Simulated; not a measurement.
# BePd, r2SCAN: a self-consistent calculation at fixed positions

Program: an electronic-structure code (development build), plane waves with its own PAW datasets. The cell matches entry 9008808 of the Crystallography Open Database, at 1.041 times its volume per atom.

## Input

Lengths are in Å, energies in eV and positions fractional. Keys for the starting density, mixing and convergence are left out.

```yaml
crystal:
  lattice:
    - [2.85124616, 0.0, 0.0]
    - [0.0, 2.85124616, 0.0]
    - [0.0, 0.0, 2.85124616]
  atoms:
    - { symbol: Be, position: [0.0, 0.0, 0.0] }
    - { symbol: Pd, position: [0.5, 0.5, 0.5] }
kpoints:
  mp_grid: { grid: [6, 6, 6], shift: [0.0, 0.0, 0.0] }
magnetization:
  spin_polarized: false
scf:
  occupations: { method: fermi_dirac }
  lower_state_search: "off"
hamiltonian:
  pseudopotentials: { kind: paw }
  xc: r2scan
basis:
  ecutwfc: 500
```

## Result

- Free energy: -7080.2045 eV per cell, -3540.1023 eV per atom (its zero depends on the PAW datasets)
- Energy extrapolated to zero smearing: -7080.1905 eV per cell
- Valence electrons: 20
- k-points at the start of the run: 20
- Spin: not polarised

Electrons near each atom are the smooth valence density's integral over a sphere (radii in Å: Be 1.31, Pd 1.40). The spheres may overlap, only waves up to 11 Å⁻¹ are summed, and the values aren't ionic charges.

| Atom | Electrons |
|---|---|
| Be 1 | 2.05 |
| Pd 2 | 17.54 |

Long-wave Fourier components of the smooth valence density, as its integral over the cell times exp(-iG·r), in electrons:

| h k l | d, Å | Re | Im |
|---|---|---|---|
| 0 0 1 | 2.851 | -10.7 | 0.00 |
| 0 1 0 | 2.851 | -10.7 | 0.00 |
| 1 0 0 | 2.851 | -10.7 | 0.00 |
| 0 1 1 | 2.016 | 7.47 | 0.00 |
| 0 1 -1 | 2.016 | 7.47 | 0.00 |
| 1 0 1 | 2.016 | 7.47 | 0.00 |
| 1 0 -1 | 2.016 | 7.47 | 0.00 |
| 1 1 0 | 2.016 | 7.47 | 0.00 |
| 1 -1 0 | 2.016 | 7.47 | 0.00 |
| 1 1 1 | 1.646 | -5.29 | 0.00 |
| 1 1 -1 | 1.646 | -5.29 | 0.00 |
| 1 -1 1 | 1.646 | -5.29 | 0.00 |
| 1 -1 -1 | 1.646 | -5.29 | 0.00 |
| 0 0 2 | 1.426 | 3.62 | 0.00 |

This state isn't known to be the ground state.
